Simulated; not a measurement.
# K4In2As2, PBEsol with spin-orbit coupling: a self-consistent calculation at fixed positions

Program: an electronic-structure code (development build), plane waves with its own PAW datasets. The cell is a known structure type with other elements put in, then strained and with its atoms displaced. It was generated, and needn't be a real material.

## Input

Lengths are in Å, energies in eV and positions fractional. Keys for the starting density, mixing and convergence are left out.

```yaml
crystal:
  lattice:
    - [5.048144, 3.938109, 0.009181]
    - [5.050296, -3.940832, -0.092631]
    - [0.050137, -0.077387, -6.081018]
  atoms:
    - { symbol: K, position: [0.68399, 0.964977, 0.748555] }
    - { symbol: K, position: [0.309794, 0.024836, 0.245605] }
    - { symbol: K, position: [0.965347, 0.696183, 0.255137] }
    - { symbol: K, position: [0.035061, 0.299554, 0.755653] }
    - { symbol: In, position: [0.49749, 0.493545, 0.005783] }
    - { symbol: In, position: [0.509956, 0.495403, 0.501797] }
    - { symbol: As, position: [0.239648, 0.749107, 0.745783] }
    - { symbol: As, position: [0.759598, 0.247041, 0.253531] }
kpoints:
  mp_grid: { grid: [3, 3, 3], shift: [0.0, 0.0, 0.0] }
magnetization:
  noncollinear: true
  spin_orbit: true
scf:
  occupations: { method: fermi_dirac }
hamiltonian:
  pseudopotentials: { kind: paw_fr }
  xc: pbesol
basis:
  ecutwfc: 420
```

## Result

- Free energy: -26745.5908 eV per cell, -3343.1988 eV per atom (its zero depends on the PAW datasets)
- Energy extrapolated to zero smearing: -26745.4704 eV per cell
- Valence electrons: 92
- k-points at the start of the run: 14
- Spin: spinor wavefunctions, with every site's spin moment under 0.01 μB

Electrons near each atom are the smooth valence density's integral over a sphere (radii in Å: K 1.40, In 1.40, As 1.40). The spheres may overlap, only waves up to 11 Å⁻¹ are summed, and the values aren't ionic charges.

| Atom | Electrons |
|---|---|
| K 1 | 7.86 |
| K 2 | 7.86 |
| K 3 | 7.85 |
| K 4 | 7.85 |
| In 5 | 11.61 |
| In 6 | 11.60 |
| As 7 | 14.06 |
| As 8 | 14.12 |

Long-wave Fourier components of the smooth valence density, as its integral over the cell times exp(-iG·r), in electrons:

| h k l | d, Å | Re | Im |
|---|---|---|---|
| 0 1 0 | 6.211 | -12.3 | -0.36 |
| 1 0 0 | 6.210 | -11.8 | 0.39 |
| 0 0 1 | 6.079 | -0.52 | -0.26 |
| 1 1 0 | 5.049 | 31.8 | 0.12 |
| 0 1 1 | 4.412 | -14.5 | -0.61 |
| 1 0 -1 | 4.366 | -15.3 | -1.11 |
| 1 0 1 | 4.322 | 15.2 | -0.98 |
| 0 1 -1 | 4.280 | 14.7 | -0.68 |
| 1 -1 0 | 3.938 | -8.93 | -0.79 |
| 1 1 1 | 3.916 | -1.65 | -0.36 |
| 1 1 -1 | 3.853 | 0.39 | 0.94 |
| 1 -1 -1 | 3.345 | 20.5 | 0.65 |
| 1 -1 1 | 3.267 | -19.1 | 0.78 |
| 0 2 0 | 3.106 | -3.72 | 0.97 |

This state isn't known to be the ground state.
